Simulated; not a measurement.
# O8Se4, PBEsol with spin-orbit coupling: a self-consistent calculation at fixed positions

Program: an electronic-structure code (development build), plane waves with its own PAW datasets. The cell is strained, with displaced atoms. It was generated, and needn't be a real material.

## Input

Lengths are in Å, energies in eV and positions fractional. Keys for the starting density, mixing and convergence are left out.

```yaml
crystal:
  lattice:
    - [5.090047, -0.047193, -0.00633]
    - [-0.041594, 4.448377, -0.00491]
    - [-0.009398, -0.008271, 7.353799]
  atoms:
    - { symbol: O, position: [0.25526, 0.159901, 0.838464] }
    - { symbol: O, position: [0.750189, 0.860973, 0.334398] }
    - { symbol: O, position: [0.749274, 0.163519, 0.833202] }
    - { symbol: O, position: [0.251252, 0.855963, 0.335685] }
    - { symbol: O, position: [0.489401, 0.618865, 0.952151] }
    - { symbol: O, position: [0.500799, 0.382979, 0.453137] }
    - { symbol: O, position: [0.005732, 0.745784, 0.673975] }
    - { symbol: O, position: [0.993439, 0.244161, 0.172176] }
    - { symbol: Se, position: [0.502715, 0.246531, 0.004644] }
    - { symbol: Se, position: [0.502764, 0.749864, 0.497103] }
    - { symbol: Se, position: [0.00716, 0.128186, 0.374696] }
    - { symbol: Se, position: [0.990597, 0.876605, 0.87079] }
kpoints:
  mp_grid: { grid: [4, 4, 3], shift: [0.5, 0.0, 0.0] }
magnetization:
  noncollinear: true
  spin_orbit: true
scf:
  occupations: { method: fermi_dirac }
hamiltonian:
  pseudopotentials: { kind: paw_fr }
  xc: pbesol
basis:
  ecutwfc: 420
```

## Result

- Free energy: -26172.1030 eV per cell, -2181.0086 eV per atom (its zero depends on the PAW datasets)
- Energy extrapolated to zero smearing: -26172.1030 eV per cell
- Valence electrons: 112
- k-points at the start of the run: 24
- Spin: spinor wavefunctions, with every site's spin moment under 0.01 μB

Electrons near each atom are the smooth valence density's integral over a sphere (radii in Å: O 0.95, Se 1.40). The spheres may overlap, only waves up to 11 Å⁻¹ are summed, and the values aren't ionic charges.

| Atom | Electrons |
|---|---|
| O 1 | 5.73 |
| O 2 | 5.77 |
| O 3 | 5.72 |
| O 4 | 5.76 |
| O 5 | 5.65 |
| O 6 | 5.70 |
| O 7 | 5.85 |
| O 8 | 5.83 |
| Se 9 | 16.11 |
| Se 10 | 16.25 |
| Se 11 | 16.80 |
| Se 12 | 16.63 |

Long-wave Fourier components of the smooth valence density, as its integral over the cell times exp(-iG·r), in electrons:

| h k l | d, Å | Re | Im |
|---|---|---|---|
| 0 0 1 | 7.354 | -0.13 | -0.39 |
| 1 0 0 | 5.089 | -0.28 | 0.34 |
| 0 1 0 | 4.448 | 22.5 | -0.98 |
| 1 0 -1 | 4.190 | 0.28 | -0.02 |
| 1 0 1 | 4.180 | -0.73 | 1.26 |
| 0 1 -1 | 3.810 | 9.33 | -17.5 |
| 0 1 1 | 3.802 | -9.35 | -19.3 |
| 0 0 2 | 3.677 | 16.1 | 37.7 |
| 1 -1 0 | 3.380 | 22.6 | 0.55 |
| 1 1 0 | 3.319 | 22.1 | 0.24 |
| 1 -1 1 | 3.071 | 16.1 | -21.6 |
| 1 -1 -1 | 3.071 | -17.1 | -21.6 |
| 1 1 -1 | 3.029 | 17.6 | 22.7 |
| 1 1 1 | 3.021 | -17.2 | 22.7 |

This state isn't known to be the ground state.
